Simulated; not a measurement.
# Na4Ge4Al4, r2SCAN: a self-consistent calculation at fixed positions

Program: an electronic-structure code (development build), plane waves with its own PAW datasets. The cell is a slab in vacuum. It was generated, and needn't be a real material.

## Input

Lengths are in Å, energies in eV and positions fractional. Keys for the starting density, mixing and convergence are left out.

```yaml
crystal:
  lattice:
    - [4.241212, 0.0, 0.0]
    - [0.210495, 4.249811, 0.0]
    - [0.0, 0.0, 26.192542]
  atoms:
    - { symbol: Na, position: [0.169808, 0.175727, 0.075772] }
    - { symbol: Na, position: [0.123484, 0.277077, 0.378341] }
    - { symbol: Na, position: [0.720744, 0.808144, 0.016986] }
    - { symbol: Na, position: [0.721613, 0.699313, 0.309805] }
    - { symbol: Ge, position: [0.170488, 0.222353, 0.260089] }
    - { symbol: Ge, position: [0.174334, 0.182802, 0.541047] }
    - { symbol: Ge, position: [0.773277, 0.755247, 0.149046] }
    - { symbol: Ge, position: [0.714371, 0.758326, 0.422635] }
    - { symbol: Al, position: [0.63397, 0.221476, 0.195395] }
    - { symbol: Al, position: [0.599733, 0.25522, 0.47812] }
    - { symbol: Al, position: [0.247799, 0.68192, 0.199996] }
    - { symbol: Al, position: [0.167114, 0.751343, 0.485448] }
kpoints:
  mp_grid: { grid: [4, 4, 1], shift: [0.5, 0.0, 0.0] }
magnetization:
  spin_polarized: false
scf:
  occupations: { method: fermi_dirac }
  lower_state_search: "off"
hamiltonian:
  pseudopotentials: { kind: paw }
  xc: r2scan
basis:
  ecutwfc: 500
```

## Result

- Free energy: -25326.6629 eV per cell, -2110.5552 eV per atom (its zero depends on the PAW datasets)
- Energy extrapolated to zero smearing: -25326.5694 eV per cell
- Valence electrons: 104
- k-points at the start of the run: 8
- Spin: not polarised

Electrons near each atom are the smooth valence density's integral over a sphere (radii in Å: Na 1.40, Ge 1.40, Al 1.40). The spheres may overlap, only waves up to 11 Å⁻¹ are summed, and the values aren't ionic charges.

| Atom | Electrons |
|---|---|
| Na 1 | 8.22 |
| Na 2 | 8.26 |
| Na 3 | 8.19 |
| Na 4 | 8.23 |
| Ge 5 | 12.97 |
| Ge 6 | 12.92 |
| Ge 7 | 13.15 |
| Ge 8 | 13.05 |
| Al 9 | 2.16 |
| Al 10 | 2.07 |
| Al 11 | 2.17 |
| Al 12 | 2.10 |

Long-wave Fourier components of the smooth valence density, as its integral over the cell times exp(-iG·r), in electrons:

| h k l | d, Å | Re | Im |
|---|---|---|---|
| 0 0 1 | 26.192 | -15.3 | -53.8 |
| 0 0 2 | 13.096 | 10.5 | -3.23 |
| 0 0 3 | 8.731 | -7.23 | -7.97 |
| 0 0 4 | 6.548 | 5.66 | -7.63 |
| 0 0 5 | 5.239 | 2.01 | 0.53 |
| 0 0 6 | 4.365 | -7.06 | -6.48 |
| 0 1 0 | 4.250 | 9.64 | 1.14 |
| 1 0 0 | 4.236 | 14.8 | 4.52 |
| 0 1 1 | 4.195 | 7.41 | 11.2 |
| 0 1 -1 | 4.195 | -2.71 | 10.9 |
| 1 0 1 | 4.182 | 4.06 | 2.72 |
| 1 0 -1 | 4.182 | -11.2 | 17.4 |
| 0 1 2 | 4.042 | 5.06 | -5.18 |
| 0 1 -2 | 4.042 | 12.1 | 10.4 |

This state isn't known to be the ground state.
